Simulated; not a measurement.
# Sr2B4Ir4, PBE: a self-consistent calculation at fixed positions

Program: an electronic-structure code (development build), plane waves with its own PAW datasets. The cell matches entry 7209434 of the Crystallography Open Database, at 1.034 times its volume per atom.

## Input

Lengths are in Å, energies in eV and positions fractional. Keys for the starting density, mixing and convergence are left out.

```yaml
crystal:
  lattice:
    - [0.0, 4.754488, 3.047139]
    - [0.0, -4.754488, 3.047139]
    - [5.421349, 0.0, -3.047139]
  atoms:
    - { symbol: Sr, position: [0.0, 0.0, 0.0] }
    - { symbol: Sr, position: [0.75, 0.25, 0.5] }
    - { symbol: B, position: [0.323, 0.677, 0.0] }
    - { symbol: B, position: [0.677, 0.323, 0.0] }
    - { symbol: B, position: [0.427, 0.573, 0.5] }
    - { symbol: B, position: [0.073, 0.927, 0.5] }
    - { symbol: Ir, position: [0.3698, 0.3698, 0.7396] }
    - { symbol: Ir, position: [0.6302, 0.6302, 0.2604] }
    - { symbol: Ir, position: [0.3802, 0.8802, 0.7604] }
    - { symbol: Ir, position: [0.1198, 0.6198, 0.2396] }
kpoints:
  mp_grid: { grid: [4, 4, 4], shift: [0.5, 0.5, 0.5] }
magnetization:
  spin_polarized: false
scf:
  occupations: { method: methfessel_paxton, width: 0.055 }
  lower_state_search: "off"
hamiltonian:
  pseudopotentials: { kind: paw }
  xc: pbe
basis:
  ecutwfc: 420
```

## Result

- Free energy: -55459.4934 eV per cell, -5545.9493 eV per atom (its zero depends on the PAW datasets)
- Energy extrapolated to zero smearing: -55459.4939 eV per cell
- Valence electrons: 100
- k-points at the start of the run: 15
- Spin: not polarised

Electrons near each atom are the smooth valence density's integral over a sphere (radii in Å: Sr 1.40, B 1.15, Ir 1.40). The spheres may overlap, only waves up to 11 Å⁻¹ are summed, and the values aren't ionic charges.

| Atom | Electrons |
|---|---|
| Sr 1 | 8.11 |
| Sr 2 | 8.11 |
| B 3 | 3.05 |
| B 4 | 3.05 |
| B 5 | 3.05 |
| B 6 | 3.05 |
| Ir 7 | 16.30 |
| Ir 8 | 16.30 |
| Ir 9 | 16.30 |
| Ir 10 | 16.30 |

Long-wave Fourier components of the smooth valence density, as its integral over the cell times exp(-iG·r), in electrons:

| h k l | d, Å | Re | Im |
|---|---|---|---|
| 0 1 0 | 4.638 | -13.4 | 13.4 |
| 0 1 -1 | 4.638 | -13.4 | -13.4 |
| 1 0 0 | 4.638 | -13.4 | -13.4 |
| 1 0 -1 | 4.638 | -13.4 | 13.4 |
| 1 -1 1 | 3.575 | 3.75 | 0.00 |
| 1 -1 -1 | 3.575 | 3.75 | 0.00 |
| 0 1 1 | 2.955 | 18.5 | 18.5 |
| 0 1 -2 | 2.955 | 18.5 | -18.5 |
| 1 0 1 | 2.955 | 18.5 | -18.5 |
| 1 0 -2 | 2.955 | 18.5 | 18.5 |
| 1 -2 0 | 2.722 | -5.96 | 5.96 |
| 1 -2 1 | 2.722 | -5.96 | -5.96 |
| 2 -1 0 | 2.722 | -5.96 | 5.96 |
| 2 -1 -1 | 2.722 | -5.96 | -5.96 |

This state isn't known to be the ground state.
